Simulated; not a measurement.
# BiCrO3, a composed functional: a self-consistent calculation at fixed positions

Program: an electronic-structure code (development build), plane waves with its own PAW datasets. The cell is a known structure type with other elements put in, at an estimated volume. It was generated, and needn't be a real material.

## Input

Lengths are in Å, energies in eV and positions fractional. Keys for the starting density, mixing and convergence are left out.

```yaml
crystal:
  lattice:
    - [3.91417041, 0.0, 0.0]
    - [0.0, 3.91417041, 0.0]
    - [0.0, 0.0, 3.91417041]
  atoms:
    - { symbol: Bi, position: [0.0, 0.0, 0.0] }
    - { symbol: Cr, position: [0.5, 0.5, 0.5] }
    - { symbol: O, position: [0.0, 0.5, 0.5] }
    - { symbol: O, position: [0.5, 0.0, 0.5] }
    - { symbol: O, position: [0.5, 0.5, 0.0] }
kpoints:
  mp_grid: { grid: [3, 3, 3], shift: [0, 0, 0] }
magnetization:
  spin_polarized: false
scf:
  occupations: { method: fermi_dirac }
hamiltonian:
  pseudopotentials: { kind: paw }
  xc:
    exchange: pbe
    correlation: pbe
    exx: { coeff: 0.144, omega: 0.329 }
basis:
  ecutwfc: 420
```

## Result

The hybrid ran on the mesh above. Its free energy and density were then corrected to a 5×5×5 mesh, by adding the change that a PBE run showed between the two meshes.

- Free energy: -17475.1984 eV per cell, -3495.0397 eV per atom (its zero depends on the PAW datasets)
- Valence electrons: 47
- k-points at the start of the run: 4
- Spin: not polarised

Electrons near each atom are the smooth valence density's integral over a sphere (radii in Å: Bi 1.40, Cr 1.40, O 0.95). The spheres may overlap, only waves up to 11 Å⁻¹ are summed, and the values aren't ionic charges.

| Atom | Electrons |
|---|---|
| Bi 1 | 12.37 |
| Cr 2 | 14.35 |
| O 3 | 5.66 |
| O 4 | 5.66 |
| O 5 | 5.66 |

Long-wave Fourier components of the smooth valence density, as the integral over the cell of the density times exp(-iG·r), in electrons:

| h k l | d, Å | Re | Im |
|---|---|---|---|
| 0 0 1 | 3.914 | -6.04 | 0.00 |
| 0 1 0 | 3.914 | -6.04 | 0.00 |
| 1 0 0 | 3.914 | -6.04 | 0.00 |
| 0 1 1 | 2.768 | 11.7 | 0.00 |
| 0 1 -1 | 2.768 | 11.7 | 0.00 |
| 1 0 1 | 2.768 | 11.7 | 0.00 |
| 1 0 -1 | 2.768 | 11.7 | 0.00 |
| 1 1 0 | 2.768 | 11.7 | 0.00 |
| 1 -1 0 | 2.768 | 11.7 | 0.00 |
| 1 1 1 | 2.260 | 8.56 | 0.00 |
| 1 1 -1 | 2.260 | 8.56 | 0.00 |
| 1 -1 1 | 2.260 | 8.56 | 0.00 |
| 1 -1 -1 | 2.260 | 8.56 | 0.00 |
| 0 0 2 | 1.957 | 19.4 | 0.00 |

This state isn't known to be the ground state. Spin polarisation was switched off, and a magnetic state may lie much lower.
